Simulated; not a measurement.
# LuBi2O4Br, HSE06: a self-consistent calculation at fixed positions

Program: an electronic-structure code (development build), plane waves with its own PAW datasets. The cell is strained, with displaced atoms. It was generated, and needn't be a real material.

## Input

Lengths are in Å, energies in eV and positions fractional. Keys for the starting density, mixing and convergence are left out.

```yaml
crystal:
  lattice:
    - [3.843278, 0.03064, -0.047454]
    - [0.03064, 3.815428, -0.046238]
    - [-0.112681, -0.109793, 9.190752]
  atoms:
    - { symbol: Lu, position: [0.04177, 0.086202, 0.984253] }
    - { symbol: Bi, position: [0.534835, 0.474818, 0.720631] }
    - { symbol: Bi, position: [0.516903, 0.542116, 0.303678] }
    - { symbol: O, position: [0.513871, 0.066826, 0.854696] }
    - { symbol: O, position: [0.998663, 0.478114, 0.840325] }
    - { symbol: O, position: [0.471368, 0.018054, 0.131181] }
    - { symbol: O, position: [0.96849, 0.498317, 0.151558] }
    - { symbol: Br, position: [0.98372, 0.956062, 0.492776] }
kpoints:
  mp_grid: { grid: [3, 3, 1], shift: [0, 0, 0] }
magnetization:
  spin_polarized: false
scf:
  occupations: { method: fermi_dirac }
hamiltonian:
  pseudopotentials: { kind: paw }
  xc: hse06
basis:
  ecutwfc: 420
```

## Result

The hybrid ran on the mesh above. Its free energy and density were then corrected to a 5×5×2 mesh, by adding the change that a PBE run showed between the two meshes.

- Free energy: -44589.4348 eV per cell, -5573.6794 eV per atom (its zero depends on the PAW datasets)
- Valence electrons: 86
- k-points at the start of the run: 5
- Spin: not polarised

Electrons near each atom are the smooth valence density's integral over a sphere (radii in Å: Lu 1.40, Bi 1.40, O 0.95, Br 1.40). The spheres may overlap, only waves up to 11 Å⁻¹ are summed, and the values aren't ionic charges.

| Atom | Electrons |
|---|---|
| Lu 1 | 23.20 |
| Bi 2 | 12.88 |
| Bi 3 | 12.54 |
| O 4 | 5.80 |
| O 5 | 5.82 |
| O 6 | 5.64 |
| O 7 | 5.65 |
| Br 8 | 6.16 |

Long-wave Fourier components of the smooth valence density, as its integral over the cell times exp(-iG·r), in electrons:

| h k l | d, Å | Re | Im |
|---|---|---|---|
| 0 0 1 | 9.187 | 24.4 | 2.98 |
| 0 0 2 | 4.593 | 0.63 | 6.81 |
| 1 0 0 | 3.842 | 3.78 | -0.93 |
| 0 1 0 | 3.814 | 1.31 | -11.3 |
| 1 0 -1 | 3.576 | 19.1 | -6.95 |
| 0 1 -1 | 3.553 | 11.4 | -14.0 |
| 1 0 1 | 3.514 | 17.4 | -4.29 |
| 0 1 1 | 3.493 | 23.9 | -12.4 |
| 0 0 3 | 3.062 | 7.74 | 0.35 |
| 1 0 -2 | 2.983 | 29.7 | -8.03 |
| 0 1 -2 | 2.969 | 30.1 | -8.52 |
| 1 0 2 | 2.912 | 30.1 | -4.97 |
| 0 1 2 | 2.901 | 33.2 | -6.45 |
| 1 1 0 | 2.728 | 10.8 | -13.6 |

This state isn't known to be the ground state.
